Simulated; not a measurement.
# Cu6Ce6Sn6, PBE: a self-consistent calculation at fixed positions

Program: an electronic-structure code (development build), plane waves with its own PAW datasets. The cell is a slab in vacuum. It was generated, and needn't be a real material.

## Input

Lengths are in Å, energies in eV and positions fractional. Keys for the starting density, mixing and convergence are left out.

```yaml
crystal:
  lattice:
    - [4.556662, 0.0, 0.0]
    - [2.30816, 3.967998, 0.0]
    - [0.0, 0.0, 37.656655]
  atoms:
    - { symbol: Cu, position: [0.397612, 0.336408, 0.191243] }
    - { symbol: Cu, position: [0.543262, 0.330798, 0.417174] }
    - { symbol: Cu, position: [0.619947, 0.328068, 0.634731] }
    - { symbol: Cu, position: [0.70845, 0.689281, 0.080642] }
    - { symbol: Cu, position: [0.860138, 0.644993, 0.300023] }
    - { symbol: Cu, position: [0.924166, 0.591516, 0.526541] }
    - { symbol: Ce, position: [0.07317, 0.978635, 0.137677] }
    - { symbol: Ce, position: [0.188762, 0.013898, 0.36431] }
    - { symbol: Ce, position: [0.236287, 0.977879, 0.578362] }
    - { symbol: Ce, position: [0.992591, 0.966447, 0.017508] }
    - { symbol: Ce, position: [0.099629, 0.975363, 0.251222] }
    - { symbol: Ce, position: [0.202977, 0.954896, 0.465887] }
    - { symbol: Sn, position: [0.373072, 0.362877, 0.087793] }
    - { symbol: Sn, position: [0.473547, 0.301644, 0.297985] }
    - { symbol: Sn, position: [0.537093, 0.345369, 0.516825] }
    - { symbol: Sn, position: [0.752125, 0.665341, 0.184854] }
    - { symbol: Sn, position: [0.886105, 0.618927, 0.415753] }
    - { symbol: Sn, position: [0.008986, 0.630377, 0.639069] }
kpoints:
  mp_grid: { grid: [5, 5, 1], shift: [0.0, 0.0, 0.0] }
magnetization:
  spin_polarized: false
scf:
  occupations: { method: fermi_dirac }
  lower_state_search: "off"
hamiltonian:
  pseudopotentials: { kind: paw }
  xc: pbe
basis:
  ecutwfc: 420
```

## Result

- Free energy: -115353.3730 eV per cell, -6408.5207 eV per atom (its zero depends on the PAW datasets)
- Energy extrapolated to zero smearing: -115352.4558 eV per cell
- Valence electrons: 270
- k-points at the start of the run: 13
- Spin: not polarised

Electrons near each atom are the smooth valence density's integral over a sphere (radii in Å: Cu 1.40, Ce 1.40, Sn 1.40). The spheres may overlap, only waves up to 11 Å⁻¹ are summed, and the values aren't ionic charges.

| Atom | Electrons |
|---|---|
| Cu 1 | 18.44 |
| Cu 2 | 18.53 |
| Cu 3 | 18.40 |
| Cu 4 | 18.41 |
| Cu 5 | 18.52 |
| Cu 6 | 18.49 |
| Ce 7 | 9.30 |
| Ce 8 | 9.24 |
| Ce 9 | 9.21 |
| Ce 10 | 9.19 |
| Ce 11 | 9.25 |
| Ce 12 | 9.30 |
| Sn 13 | 12.40 |
| Sn 14 | 12.46 |
| Sn 15 | 12.44 |
| Sn 16 | 12.43 |
| Sn 17 | 12.49 |
| Sn 18 | 12.26 |

Long-wave Fourier components of the smooth valence density, as its integral over the cell times exp(-iG·r), in electrons:

| h k l | d, Å | Re | Im |
|---|---|---|---|
| 0 0 1 | 37.657 | -62.2 | -93.5 |
| 0 0 2 | 18.828 | 22.4 | -52.4 |
| 0 0 3 | 12.552 | -5.39 | -1.72 |
| 0 0 4 | 9.414 | -21.5 | -12.1 |
| 0 0 5 | 7.531 | -0.87 | -28.2 |
| 0 0 6 | 6.276 | 0.12 | 13.4 |
| 0 0 7 | 5.380 | -16.6 | -1.33 |
| 0 0 8 | 4.707 | -23.2 | -49.5 |
| 0 0 9 | 4.184 | -21.8 | 114 |
| 0 1 0 | 3.968 | -49.1 | -2.78 |
| 1 1 0 | 3.964 | -11.7 | 33.1 |
| 0 1 1 | 3.946 | 27.6 | 24.1 |
| 0 1 -1 | 3.946 | 20.2 | 4.62 |
| 1 1 1 | 3.943 | 2.61 | 10.7 |

This state isn't known to be the ground state.
